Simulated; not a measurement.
# Ba3Zn2As4C, a composed functional: a self-consistent calculation at fixed positions

Program: an electronic-structure code (development build), plane waves with its own PAW datasets. The cell is a crystal's, with a point defect. It was generated, and needn't be a real material.

## Input

Lengths are in Å, energies in eV and positions fractional. Keys for the starting density, mixing and convergence are left out.

```yaml
crystal:
  lattice:
    - [0.006263, 4.47598, -0.033804]
    - [8.59247, -2.226211, 0.012441]
    - [2.88987, 0.053894, -6.644465]
  atoms:
    - { symbol: Ba, position: [0.157201, 0.309553, 0.400352] }
    - { symbol: Ba, position: [0.860752, 0.737426, 0.582477] }
    - { symbol: Ba, position: [0.009691, 0.987695, 0.99351] }
    - { symbol: Zn, position: [0.353525, 0.65475, 0.954967] }
    - { symbol: Zn, position: [0.694141, 0.373533, 0.033893] }
    - { symbol: As, position: [0.221856, 0.418084, 0.877387] }
    - { symbol: As, position: [0.832376, 0.595505, 0.155164] }
    - { symbol: As, position: [0.499022, 0.976581, 0.666469] }
    - { symbol: As, position: [0.513776, 0.991707, 0.33047] }
    - { symbol: C, position: [0.665458, 0.311413, 0.727542] }
kpoints:
  mp_grid: { grid: [4, 3, 3], shift: [0.0, 0.5, 0.5] }
magnetization:
  spin_polarized: false
scf:
  occupations: { method: fermi_dirac }
  lower_state_search: "off"
hamiltonian:
  pseudopotentials: { kind: paw }
  xc: { exchange: slater, correlation: lda }
basis:
  ecutwfc: 420
```

## Result

- Free energy: -43170.8831 eV per cell, -4317.0883 eV per atom (its zero depends on the PAW datasets)
- Energy extrapolated to zero smearing: -43170.8376 eV per cell
- Valence electrons: 118
- k-points at the start of the run: 19
- Spin: not polarised

Electrons near each atom are the smooth valence density's integral over a sphere (radii in Å: Ba 1.40, Zn 1.40, As 1.40, C 1.06). The spheres may overlap, only waves up to 11 Å⁻¹ are summed, and the values aren't ionic charges.

| Atom | Electrons |
|---|---|
| Ba 1 | 7.37 |
| Ba 2 | 7.43 |
| Ba 3 | 7.38 |
| Zn 4 | 11.43 |
| Zn 5 | 11.41 |
| As 6 | 14.12 |
| As 7 | 14.15 |
| As 8 | 14.10 |
| As 9 | 14.11 |
| C 10 | 3.10 |

Long-wave Fourier components of the smooth valence density, as its integral over the cell times exp(-iG·r), in electrons:

| h k l | d, Å | Re | Im |
|---|---|---|---|
| 0 1 0 | 7.880 | -6.90 | 2.82 |
| 0 0 1 | 6.642 | 19.5 | 2.01 |
| 0 1 1 | 6.522 | -30.0 | 0.41 |
| 1 -1 0 | 4.309 | -15.4 | 0.51 |
| 0 1 -1 | 4.302 | -31.4 | -1.22 |
| 1 0 0 | 4.301 | -14.7 | 3.05 |
| 0 2 1 | 4.205 | -8.00 | -5.38 |
| 0 2 0 | 3.940 | 23.7 | 9.84 |
| 1 0 1 | 3.833 | 22.0 | -7.64 |
| 1 -1 -1 | 3.782 | 22.5 | -1.11 |
| 0 1 2 | 3.622 | -1.17 | -1.40 |
| 1 -1 1 | 3.468 | -7.64 | 0.12 |
| 1 1 1 | 3.426 | 16.1 | 6.37 |
| 1 0 -1 | 3.423 | -7.06 | 3.10 |

This state isn't known to be the ground state.
